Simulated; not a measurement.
# TbAl2Si2, PBE: a self-consistent calculation at fixed positions

Program: an electronic-structure code (development build), plane waves with its own PAW datasets. The cell is strained, with displaced atoms. It was generated, and needn't be a real material.

## Input

Lengths are in Å, energies in eV and positions fractional. Keys for the starting density, mixing and convergence are left out.

```yaml
crystal:
  lattice:
    - [2.138067, 3.582484, -0.065293]
    - [-2.096796, 3.558656, 0.004584]
    - [-0.11016, -0.055257, 6.714486]
  atoms:
    - { symbol: Tb, position: [0.978759, 4.0e-06, 0.001311], spin: 6.0 }
    - { symbol: Al, position: [0.352301, 0.304932, 0.639792] }
    - { symbol: Al, position: [0.649067, 0.670515, 0.323822] }
    - { symbol: Si, position: [0.353494, 0.323764, 0.223841] }
    - { symbol: Si, position: [0.621166, 0.685775, 0.755147] }
kpoints:
  mp_grid: { grid: [5, 5, 3], shift: [0.0, 0.0, 0.0] }
magnetization:
  spin_polarized: true
scf:
  occupations: { method: tetrahedron }
hamiltonian:
  pseudopotentials: { kind: paw }
  xc: pbe
basis:
  ecutwfc: 420
```

## Result

- Free energy: -12291.5670 eV per cell, -2458.3134 eV per atom (its zero depends on the PAW datasets)
- Valence electrons: 33
- k-points at the start of the run: 38
- Spin: collinear
- Total spin moment of the cell: about 5.7 μB

Electrons near each atom are the smooth valence density's integral over a sphere (radii in Å: Tb 1.40, Al 1.40, Si 1.40). The spheres may overlap, only waves up to 11 Å⁻¹ are summed, and the values aren't ionic charges. The spin moments are the program's own, from other spheres that don't overlap.

| Atom | Electrons | Spin moment, μB |
|---|---|---|
| Tb 1 | 16.88 | 5.75 |
| Al 2 | 2.09 | -0.01 |
| Al 3 | 2.12 | -0.01 |
| Si 4 | 3.55 | -0.02 |
| Si 5 | 3.46 | -0.01 |

Long-wave Fourier components of the smooth valence density, as its integral over the cell times exp(-iG·r), in electrons:

| h k l | d, Å | Re | Im |
|---|---|---|---|
| 0 0 1 | 6.711 | 15.1 | -0.36 |
| 1 0 0 | 3.659 | 9.60 | 1.58 |
| 0 1 0 | 3.624 | 11.0 | 0.00 |
| 1 1 0 | 3.570 | 10.7 | 1.61 |
| 0 0 2 | 3.356 | 9.01 | -0.76 |
| 1 0 -1 | 3.263 | 13.5 | 1.83 |
| 0 1 1 | 3.215 | 10.8 | 0.05 |
| 1 1 -1 | 3.174 | 10.6 | 1.71 |
| 1 0 1 | 3.164 | 11.0 | 1.34 |
| 0 1 -1 | 3.163 | 13.5 | -0.10 |
| 1 1 1 | 3.131 | 13.4 | 1.62 |
| 1 0 -2 | 2.520 | 11.0 | 1.34 |
| 0 1 2 | 2.487 | 9.95 | -0.19 |
| 1 1 -2 | 2.465 | 9.73 | 1.44 |

This state isn't known to be the ground state. An open f shell has many self-consistent states, and a run often ends in a higher one.
